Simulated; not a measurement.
# SnHgK2Se4, PBE: a self-consistent calculation at fixed positions

Program: an electronic-structure code (development build), plane waves with its own PAW datasets. The cell is disordered. It was generated, and needn't be a real material.

## Input

Lengths are in Å, energies in eV and positions fractional. Keys for the starting density, mixing and convergence are left out.

```yaml
crystal:
  lattice:
    - [5.953111, -0.356694, 0.388649]
    - [0.228314, 6.180783, 0.700464]
    - [0.946175, 2.072295, 7.042622]
  atoms:
    - { symbol: Sn, position: [0.981332, 0.714771, 0.988341] }
    - { symbol: Hg, position: [0.724516, 0.102113, 0.04012] }
    - { symbol: K, position: [0.746657, 0.92583, 0.560604] }
    - { symbol: K, position: [0.292011, 0.254354, 0.759145] }
    - { symbol: Se, position: [0.530246, 0.53153, 0.00109] }
    - { symbol: Se, position: [0.139425, 0.266832, 0.205964] }
    - { symbol: Se, position: [0.929894, 0.480639, 0.451376] }
    - { symbol: Se, position: [0.309545, 0.783122, 0.394526] }
kpoints:
  mp_grid: { grid: [3, 3, 3], shift: [0.5, 0.0, 0.5] }
magnetization:
  spin_polarized: false
scf:
  occupations: { method: fermi_dirac }
  lower_state_search: "off"
hamiltonian:
  pseudopotentials: { kind: paw }
  xc: pbe
basis:
  ecutwfc: 420
```

## Result

- Free energy: -44791.3029 eV per cell, -5598.9129 eV per atom (its zero depends on the PAW datasets)
- Energy extrapolated to zero smearing: -44791.2273 eV per cell
- Valence electrons: 116
- k-points at the start of the run: 14
- Spin: not polarised

Electrons near each atom are the smooth valence density's integral over a sphere (radii in Å: Sn 1.40, Hg 1.40, K 1.40, Se 1.40). The spheres may overlap, only waves up to 11 Å⁻¹ are summed, and the values aren't ionic charges.

| Atom | Electrons |
|---|---|
| Sn 1 | 12.04 |
| Hg 2 | 18.52 |
| K 3 | 7.86 |
| K 4 | 7.83 |
| Se 5 | 14.87 |
| Se 6 | 14.80 |
| Se 7 | 14.76 |
| Se 8 | 14.74 |

Long-wave Fourier components of the smooth valence density, as its integral over the cell times exp(-iG·r), in electrons:

| h k l | d, Å | Re | Im |
|---|---|---|---|
| 0 0 1 | 6.687 | 16.1 | -20.8 |
| 1 0 0 | 5.862 | 9.56 | 3.40 |
| 0 1 0 | 5.708 | -8.99 | -2.00 |
| 0 1 1 | 5.575 | -1.23 | -10.1 |
| 1 0 1 | 4.905 | -18.6 | 5.31 |
| 1 -1 0 | 4.290 | -6.26 | 12.6 |
| 1 1 1 | 4.195 | 2.34 | 20.8 |
| 1 0 -1 | 4.037 | -2.34 | 22.2 |
| 1 1 0 | 3.915 | -3.68 | 4.15 |
| 1 -1 -1 | 3.901 | 11.1 | -12.4 |
| 0 1 -1 | 3.678 | 4.24 | -13.0 |
| 0 1 2 | 3.572 | -27.7 | 10.3 |
| 1 -1 1 | 3.377 | 31.6 | 11.2 |
| 0 0 2 | 3.344 | 33.2 | 3.32 |

This state isn't known to be the ground state.
